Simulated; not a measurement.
# Fe4O8H8, PBE +U: a self-consistent calculation at fixed positions

Program: an electronic-structure code (development build), plane waves with its own PAW datasets. The cell is a known structure type with other elements put in, at an estimated volume. It was generated, and needn't be a real material.

## Input

Lengths are in Å, energies in eV and positions fractional. Keys for the starting density, mixing and convergence are left out.

```yaml
crystal:
  lattice:
    - [2.94962645, 0.0, 0.0]
    - [2.94962543, -10.60207899, 0.0]
    - [0.0, 0.0, -5.2609057]
  atoms:
    - { symbol: Fe, position: [0.182, 0.318, 0.75], spin: 4.0 }
    - { symbol: Fe, position: [0.182, 0.818, 0.75], spin: 4.0 }
    - { symbol: Fe, position: [0.818, 0.182, 0.25], spin: -4.0 }
    - { symbol: Fe, position: [0.818, 0.682, 0.25], spin: -4.0 }
    - { symbol: O, position: [0.5583, 0.4417, 0.7466], spin: 0.0 }
    - { symbol: O, position: [0.5583, 0.9417, 0.7466], spin: 0.0 }
    - { symbol: O, position: [0.4417, 0.0583, 0.2466], spin: 0.0 }
    - { symbol: O, position: [0.4417, 0.5583, 0.2466], spin: 0.0 }
    - { symbol: O, position: [0.7994, 0.2006, 0.8033], spin: 0.0 }
    - { symbol: O, position: [0.7994, 0.7006, 0.8033], spin: 0.0 }
    - { symbol: O, position: [0.2006, 0.2994, 0.3033], spin: 0.0 }
    - { symbol: O, position: [0.2006, 0.7994, 0.3033], spin: 0.0 }
    - { symbol: H, position: [0.5058, 0.4942, 0.5882], spin: 0.0 }
    - { symbol: H, position: [0.5058, 0.9942, 0.5882], spin: 0.0 }
    - { symbol: H, position: [0.4942, 0.0058, 0.0882], spin: 0.0 }
    - { symbol: H, position: [0.4942, 0.5058, 0.0882], spin: 0.0 }
    - { symbol: H, position: [0.9001, 0.0999, 0.8086], spin: 0.0 }
    - { symbol: H, position: [0.9001, 0.5999, 0.8086], spin: 0.0 }
    - { symbol: H, position: [0.0999, 0.4001, 0.3086], spin: 0.0 }
    - { symbol: H, position: [0.0999, 0.9001, 0.3086], spin: 0.0 }
kpoints:
  mp_grid: { grid: [6, 2, 4], shift: [0.0, 0.5, 0.5] }
magnetization:
  spin_polarized: true
scf:
  occupations: { method: fermi_dirac, width: 0.0137 }
hamiltonian:
  pseudopotentials: { kind: paw }
  xc: pbe
  hubbard:
    projectors: all-electron-ortho-atomic
    sites: [{ species: Fe, l: d, u_eff: 5.13 }]
basis:
  ecutwfc: 420
```

## Result

- Free energy: -22579.7298 eV per cell, -1128.9865 eV per atom (its zero depends on the PAW datasets)
- Energy extrapolated to zero smearing: -22579.7298 eV per cell
- Valence electrons: 120
- k-points at the start of the run: 24
- Spin: collinear
- Total spin moment of the cell: about 0.0 μB

Electrons near each atom are the smooth valence density's integral over a sphere (radii in Å: Fe 1.40, O 0.95, H 0.66). The spheres may overlap, only waves up to 11 Å⁻¹ are summed, and the values aren't ionic charges. The spin moments are the program's own, from other spheres that don't overlap.

| Atom | Electrons | Spin moment, μB |
|---|---|---|
| Fe 1 | 15.87 | 3.29 |
| Fe 2 | 15.87 | 3.29 |
| Fe 3 | 15.87 | -3.29 |
| Fe 4 | 15.87 | -3.29 |
| O 5 | 5.89 | 0.03 |
| O 6 | 5.89 | 0.03 |
| O 7 | 5.89 | -0.03 |
| O 8 | 5.89 | -0.03 |
| O 9 | 5.85 | 0.02 |
| O 10 | 5.85 | 0.02 |
| O 11 | 5.85 | -0.02 |
| O 12 | 5.85 | -0.02 |
| H 13 | 0.97 | 0.00 |
| H 14 | 0.97 | 0.00 |
| H 15 | 0.97 | 0.00 |
| H 16 | 0.97 | 0.00 |
| H 17 | 0.82 | 0.01 |
| H 18 | 0.82 | 0.01 |
| H 19 | 0.82 | -0.01 |
| H 20 | 0.82 | -0.01 |

Long-wave Fourier components of the smooth valence density, as its integral over the cell times exp(-iG·r), in electrons:

| h k l | d, Å | Re | Im |
|---|---|---|---|
| 0 2 0 | 5.301 | -34.2 | 0.00 |
| 0 2 1 | 3.734 | -38.1 | -5.30 |
| 0 2 -1 | 3.734 | 38.1 | -5.30 |
| 1 2 0 | 2.842 | 6.91 | 0.00 |
| 1 0 0 | 2.842 | 6.91 | 0.00 |
| 0 4 0 | 2.651 | 1.75 | 0.00 |
| 0 0 2 | 2.631 | -71.8 | 8.97 |
| 1 2 1 | 2.500 | -16.6 | -5.03 |
| 1 2 -1 | 2.500 | 16.6 | -5.03 |
| 1 0 1 | 2.500 | 16.6 | 5.03 |
| 1 0 -1 | 2.500 | -16.6 | 5.03 |
| 0 4 1 | 2.367 | 10.7 | 3.82 |
| 0 4 -1 | 2.367 | -10.7 | 3.82 |
| 0 2 2 | 2.356 | 24.1 | -8.97 |

This state isn't known to be the ground state.
